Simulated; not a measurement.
# Cl6Li6Te, a composed functional: a self-consistent calculation at fixed positions

Program: an electronic-structure code (development build), plane waves with its own PAW datasets. The cell is a known structure type with other elements put in, at an estimated volume. It was generated, and needn't be a real material.

## Input

Lengths are in Å, energies in eV and positions fractional. Keys for the starting density, mixing and convergence are left out.

```yaml
crystal:
  lattice:
    - [4.713348, 2.721255, 2.76314]
    - [-4.713348, 2.721255, 2.76314]
    - [0.0, -5.44251, 2.76314]
  atoms:
    - { symbol: Cl, position: [0.9366, 0.2212, 0.3198] }
    - { symbol: Cl, position: [0.3198, 0.9366, 0.2212] }
    - { symbol: Cl, position: [0.2212, 0.3198, 0.9366] }
    - { symbol: Cl, position: [0.0634, 0.7788, 0.6802] }
    - { symbol: Cl, position: [0.6802, 0.0634, 0.7788] }
    - { symbol: Cl, position: [0.7788, 0.6802, 0.0634] }
    - { symbol: Li, position: [0.5912, 0.2941, 0.0876] }
    - { symbol: Li, position: [0.0876, 0.5912, 0.2941] }
    - { symbol: Li, position: [0.2941, 0.0876, 0.5912] }
    - { symbol: Li, position: [0.4088, 0.7059, 0.9124] }
    - { symbol: Li, position: [0.9124, 0.4088, 0.7059] }
    - { symbol: Li, position: [0.7059, 0.9124, 0.4088] }
    - { symbol: Te, position: [0.0, 0.0, 0.0] }
kpoints:
  mp_grid: { grid: [3, 3, 3], shift: [0.5, 0.5, 0.5] }
magnetization:
  spin_polarized: false
scf:
  occupations: { method: fermi_dirac }
  lower_state_search: "off"
hamiltonian:
  pseudopotentials: { kind: paw }
  xc: { exchange: pbe, correlation: lda }
basis:
  ecutwfc: 420
```

## Result

- Free energy: -14870.0359 eV per cell, -1143.8489 eV per atom (its zero depends on the PAW datasets)
- Energy extrapolated to zero smearing: -14869.9543 eV per cell
- Valence electrons: 76
- k-points at the start of the run: 6
- Spin: not polarised

Electrons near each atom are the smooth valence density's integral over a sphere (radii in Å: Cl 1.28, Li 1.40, Te 1.40). The spheres may overlap, only waves up to 11 Å⁻¹ are summed, and the values aren't ionic charges.

| Atom | Electrons |
|---|---|
| Cl 1 | 6.51 |
| Cl 2 | 6.51 |
| Cl 3 | 6.51 |
| Cl 4 | 6.51 |
| Cl 5 | 6.51 |
| Cl 6 | 6.51 |
| Li 7 | 2.90 |
| Li 8 | 2.90 |
| Li 9 | 2.90 |
| Li 10 | 2.90 |
| Li 11 | 2.90 |
| Li 12 | 2.90 |
| Te 13 | 15.06 |

Long-wave Fourier components of the smooth valence density, as its integral over the cell times exp(-iG·r), in electrons:

| h k l | d, Å | Re | Im |
|---|---|---|---|
| 0 1 0 | 5.817 | 19.9 | 0.00 |
| 1 0 0 | 5.817 | 19.9 | 0.00 |
| 0 0 1 | 5.817 | 19.9 | 0.00 |
| 1 -1 0 | 4.713 | 6.39 | 0.00 |
| 0 1 -1 | 4.713 | 6.39 | 0.00 |
| 1 0 -1 | 4.713 | 6.39 | 0.00 |
| 0 1 1 | 3.696 | 5.40 | 0.00 |
| 1 0 1 | 3.696 | 5.40 | 0.00 |
| 1 1 0 | 3.696 | 5.40 | 0.00 |
| 1 -1 1 | 3.662 | 16.5 | 0.00 |
| 1 -1 -1 | 3.662 | 16.5 | 0.00 |
| 1 1 -1 | 3.662 | 16.5 | 0.00 |
| 0 2 0 | 2.908 | 3.36 | 0.00 |
| 2 0 0 | 2.908 | 3.36 | 0.00 |

This state isn't known to be the ground state.
